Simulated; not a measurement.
# Sb2Mn2Eu, PBE: a self-consistent calculation at fixed positions

Program: an electronic-structure code (development build), plane waves with its own PAW datasets. The cell is strained, with displaced atoms. It was generated, and needn't be a real material.

## Input

Lengths are in Å, energies in eV and positions fractional. Keys for the starting density, mixing and convergence are left out.

```yaml
crystal:
  lattice:
    - [4.414865, 0.074028, -0.042452]
    - [-2.143322, 3.743596, 0.102181]
    - [-0.071155, 0.156685, 7.426504]
  atoms:
    - { symbol: Sb, position: [0.345093, 0.653833, 0.250612] }
    - { symbol: Sb, position: [0.732384, 0.386334, 0.739911] }
    - { symbol: Mn, position: [0.275163, 0.640673, 0.594451] }
    - { symbol: Mn, position: [0.59805, 0.308205, 0.367509] }
    - { symbol: Eu, position: [0.993538, 0.013199, 0.002478] }
kpoints:
  mp_grid: { grid: [5, 5, 3], shift: [0.5, 0.5, 0.0] }
magnetization:
  spin_polarized: false
scf:
  occupations: { method: fermi_dirac }
  lower_state_search: "off"
hamiltonian:
  pseudopotentials: { kind: paw }
  xc: pbe
basis:
  ecutwfc: 420
```

## Result

- Free energy: -29524.7485 eV per cell, -5904.9497 eV per atom (its zero depends on the PAW datasets)
- Energy extrapolated to zero smearing: -29524.1638 eV per cell
- Valence electrons: 77
- k-points at the start of the run: 38
- Spin: not polarised

Electrons near each atom are the smooth valence density's integral over a sphere (radii in Å: Sb 1.40, Mn 1.40, Eu 1.40). The spheres may overlap, only waves up to 11 Å⁻¹ are summed, and the values aren't ionic charges.

| Atom | Electrons |
|---|---|
| Sb 1 | 13.39 |
| Sb 2 | 13.29 |
| Mn 3 | 14.35 |
| Mn 4 | 14.34 |
| Eu 5 | 14.75 |

Long-wave Fourier components of the smooth valence density, as its integral over the cell times exp(-iG·r), in electrons:

| h k l | d, Å | Re | Im |
|---|---|---|---|
| 0 0 1 | 7.420 | -6.86 | -2.80 |
| 1 0 0 | 3.868 | -7.06 | -2.63 |
| 0 1 0 | 3.776 | -14.1 | -1.09 |
| 1 -1 0 | 3.754 | -9.03 | -0.04 |
| 0 0 2 | 3.710 | -6.11 | -0.80 |
| 1 0 1 | 3.436 | 11.4 | 14.8 |
| 0 1 1 | 3.426 | 21.6 | -3.68 |
| 1 0 -1 | 3.424 | 25.2 | -5.43 |
| 1 -1 -1 | 3.403 | 14.3 | 6.47 |
| 0 1 -1 | 3.309 | 17.4 | 2.29 |
| 1 -1 1 | 3.299 | 22.7 | -2.15 |
| 0 1 2 | 2.705 | 32.6 | 4.29 |
| 1 -1 -2 | 2.691 | -1.22 | -0.15 |
| 1 0 2 | 2.683 | 0.97 | -11.7 |

This state isn't known to be the ground state.
